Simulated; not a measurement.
# Ni4Ce4Cd2, r2SCAN: a self-consistent calculation at fixed positions

Program: an electronic-structure code (development build), plane waves with its own PAW datasets. The cell is a known structure type with other elements put in, at an estimated volume. It was generated, and needn't be a real material.

## Input

Lengths are in Å, energies in eV and positions fractional. Keys for the starting density, mixing and convergence are left out.

```yaml
crystal:
  lattice:
    - [7.58722, 0.0, 0.0]
    - [0.0, 7.58722, 0.0]
    - [0.0, 0.0, 3.838805]
  atoms:
    - { symbol: Ni, position: [0.38158, 0.88158, 0.0] }
    - { symbol: Ni, position: [0.11842, 0.38158, 0.0] }
    - { symbol: Ni, position: [0.61842, 0.11842, 0.0] }
    - { symbol: Ni, position: [0.88158, 0.61842, 0.0] }
    - { symbol: Ce, position: [0.17634, 0.67634, 0.5] }
    - { symbol: Ce, position: [0.32366, 0.17634, 0.5] }
    - { symbol: Ce, position: [0.82366, 0.32366, 0.5] }
    - { symbol: Ce, position: [0.67634, 0.82366, 0.5] }
    - { symbol: Cd, position: [0.0, 0.0, 0.0] }
    - { symbol: Cd, position: [0.5, 0.5, 0.0] }
kpoints:
  mp_grid: { grid: [3, 3, 5], shift: [0.5, 0.5, 0.0] }
magnetization:
  spin_polarized: false
scf:
  occupations: { method: fermi_dirac, width: 0.1412 }
  lower_state_search: standard
hamiltonian:
  pseudopotentials: { kind: paw }
  xc: r2scan
basis:
  ecutwfc: 500
```

## Result

- Free energy: -66279.6461 eV per cell, -6627.9646 eV per atom (its zero depends on the PAW datasets)
- Energy extrapolated to zero smearing: -66278.9757 eV per cell
- Valence electrons: 160
- k-points at the start of the run: 9
- Spin: not polarised

Electrons near each atom are the smooth valence density's integral over a sphere (radii in Å: Ni 1.38, Ce 1.40, Cd 1.40). The spheres may overlap, only waves up to 11 Å⁻¹ are summed, and the values aren't ionic charges.

| Atom | Electrons |
|---|---|
| Ni 1 | 17.59 |
| Ni 2 | 17.59 |
| Ni 3 | 17.59 |
| Ni 4 | 17.59 |
| Ce 5 | 9.27 |
| Ce 6 | 9.27 |
| Ce 7 | 9.27 |
| Ce 8 | 9.27 |
| Cd 9 | 18.85 |
| Cd 10 | 18.85 |

Long-wave Fourier components of the smooth valence density, as its integral over the cell times exp(-iG·r), in electrons:

| h k l | d, Å | Re | Im |
|---|---|---|---|
| 1 1 0 | 5.365 | -7.48 | 0.00 |
| 1 -1 0 | 5.365 | -7.48 | 0.00 |
| 0 0 1 | 3.839 | 65.9 | 0.00 |
| 0 2 0 | 3.794 | 20.6 | 0.00 |
| 2 0 0 | 3.794 | 20.6 | 0.00 |
| 1 2 0 | 3.393 | 23.3 | 0.00 |
| 1 -2 0 | 3.393 | -23.3 | 0.00 |
| 2 1 0 | 3.393 | -23.3 | 0.00 |
| 2 -1 0 | 3.393 | 23.3 | 0.00 |
| 1 1 1 | 3.122 | 1.42 | 0.00 |
| 1 1 -1 | 3.122 | 1.42 | 0.00 |
| 1 -1 1 | 3.122 | 1.42 | 0.00 |
| 1 -1 -1 | 3.122 | 1.42 | 0.00 |
| 0 2 1 | 2.698 | 38.0 | 0.00 |

This state isn't known to be the ground state.
